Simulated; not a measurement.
# Br6C2H2, HSE06: a self-consistent calculation at fixed positions

Program: an electronic-structure code (development build), plane waves with its own PAW datasets. The cell is strained, with displaced atoms. It was generated, and needn't be a real material.

## Input

Lengths are in Å, energies in eV and positions fractional. Keys for the starting density, mixing and convergence are left out.

```yaml
crystal:
  lattice:
    - [3.17828, 5.526276, 0.005565]
    - [-3.181798, 5.528307, -0.024858]
    - [0.035053, -0.012833, 7.338746]
  atoms:
    - { symbol: Br, position: [0.688002, 0.938676, 0.003372] }
    - { symbol: Br, position: [0.057049, 0.635071, 0.503009] }
    - { symbol: Br, position: [0.366637, 0.695867, 0.998033] }
    - { symbol: Br, position: [0.310294, 0.04671, 0.500301] }
    - { symbol: Br, position: [0.947603, 0.36258, 0.99905] }
    - { symbol: Br, position: [0.634377, 0.310996, 0.499529] }
    - { symbol: C, position: [0.667993, 0.663517, 0.085435] }
    - { symbol: C, position: [0.339103, 0.324336, 0.589438] }
    - { symbol: H, position: [0.665338, 0.663055, 0.231508] }
    - { symbol: H, position: [0.329561, 0.329352, 0.733536] }
kpoints:
  mp_grid: { grid: [2, 2, 2], shift: [0, 0, 0] }
magnetization:
  spin_polarized: false
scf:
  occupations: { method: fermi_dirac }
hamiltonian:
  pseudopotentials: { kind: paw }
  xc: hse06
basis:
  ecutwfc: 420
```

## Result

The hybrid ran on the mesh above. Its free energy and density were then corrected to a 3×3×3 mesh, by adding the change that a PBE run showed between the two meshes.

- Free energy: -17243.0977 eV per cell, -1724.3098 eV per atom (its zero depends on the PAW datasets)
- Valence electrons: 52
- k-points at the start of the run: 8
- Spin: not polarised

Electrons near each atom are the smooth valence density's integral over a sphere (radii in Å: Br 1.40, C 1.06, H 0.66). The spheres may overlap, only waves up to 11 Å⁻¹ are summed, and the values aren't ionic charges.

| Atom | Electrons |
|---|---|
| Br 1 | 6.20 |
| Br 2 | 6.12 |
| Br 3 | 6.18 |
| Br 4 | 6.13 |
| Br 5 | 6.16 |
| Br 6 | 6.15 |
| C 7 | 4.06 |
| C 8 | 3.97 |
| H 9 | 0.90 |
| H 10 | 0.91 |

Long-wave Fourier components of the smooth valence density, as its integral over the cell times exp(-iG·r), in electrons:

| h k l | d, Å | Re | Im |
|---|---|---|---|
| 0 0 1 | 7.338 | 0.06 | 0.16 |
| 1 1 0 | 5.527 | -5.12 | -0.67 |
| 0 1 0 | 5.514 | -4.72 | 0.37 |
| 1 0 0 | 5.511 | -5.22 | -0.09 |
| 0 1 -1 | 4.430 | -3.94 | 9.33 |
| 1 1 -1 | 4.423 | 3.36 | -9.44 |
| 1 0 1 | 4.421 | 4.06 | 9.28 |
| 1 1 1 | 4.408 | -4.23 | -9.52 |
| 1 0 -1 | 4.393 | -3.96 | 9.16 |
| 0 1 1 | 4.387 | 3.71 | 9.11 |
| 0 0 2 | 3.669 | 23.5 | -5.47 |
| 1 2 0 | 3.189 | -2.47 | -0.24 |
| 2 1 0 | 3.188 | -2.66 | 0.05 |
| 1 -1 0 | 3.180 | -2.74 | -0.17 |

This state isn't known to be the ground state.
